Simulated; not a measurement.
# TbCo3B2, a composed functional: a self-consistent calculation at fixed positions

Program: an electronic-structure code (development build), plane waves with its own PAW datasets. The cell is a known structure type with other elements put in, at an estimated volume. It was generated, and needn't be a real material.

## Input

Lengths are in Å, energies in eV and positions fractional. Keys for the starting density, mixing and convergence are left out.

```yaml
crystal:
  lattice:
    - [5.375614, 0.0, 0.0]
    - [-2.687807, 4.655419, 0.0]
    - [0.0, 0.0, 2.944604]
  atoms:
    - { symbol: Tb, position: [0.0, 0.0, 0.0] }
    - { symbol: Co, position: [0.5, 0.0, 0.5] }
    - { symbol: Co, position: [0.5, 0.5, 0.5] }
    - { symbol: Co, position: [0.0, 0.5, 0.5] }
    - { symbol: B, position: [0.3333, 0.6667, 0.0] }
    - { symbol: B, position: [0.6666, 0.3333, 0.0] }
kpoints:
  mp_grid: { grid: [4, 4, 6], shift: [0.0, 0.0, 0.5] }
magnetization:
  spin_polarized: false
scf:
  occupations: { method: fermi_dirac }
  lower_state_search: "off"
hamiltonian:
  pseudopotentials: { kind: paw }
  xc: { exchange: { rpbe: 0.13, slater: 0.87 }, correlation: lyp }
basis:
  ecutwfc: 420
```

## Result

- Free energy: -25120.7610 eV per cell, -4186.7935 eV per atom (its zero depends on the PAW datasets)
- Energy extrapolated to zero smearing: -25120.3156 eV per cell
- Valence electrons: 76
- k-points at the start of the run: 21
- Spin: not polarised

Electrons near each atom are the smooth valence density's integral over a sphere (radii in Å: Tb 1.40, Co 1.39, B 1.15). The spheres may overlap, only waves up to 11 Å⁻¹ are summed, and the values aren't ionic charges.

| Atom | Electrons |
|---|---|
| Tb 1 | 17.04 |
| Co 2 | 16.95 |
| Co 3 | 16.95 |
| Co 4 | 16.95 |
| B 5 | 2.80 |
| B 6 | 2.80 |

Long-wave Fourier components of the smooth valence density, as its integral over the cell times exp(-iG·r), in electrons:

| h k l | d, Å | Re | Im |
|---|---|---|---|
| 0 1 0 | 4.655 | -1.97 | 0.00 |
| 1 0 0 | 4.655 | -1.97 | 0.00 |
| 1 -1 0 | 4.655 | -1.97 | 0.00 |
| 0 0 1 | 2.945 | -23.3 | 0.00 |
| 1 1 0 | 2.688 | 0.85 | 0.00 |
| 1 -2 0 | 2.688 | 0.85 | 0.00 |
| 2 -1 0 | 2.688 | 0.85 | 0.00 |
| 0 1 1 | 2.489 | 20.2 | 0.00 |
| 0 1 -1 | 2.489 | 20.2 | 0.00 |
| 1 0 1 | 2.489 | 20.2 | 0.00 |
| 1 0 -1 | 2.489 | 20.2 | 0.00 |
| 1 -1 1 | 2.489 | 20.2 | 0.00 |
| 1 -1 -1 | 2.489 | 20.2 | 0.00 |
| 0 2 0 | 2.328 | 40.6 | 0.00 |

This state isn't known to be the ground state.
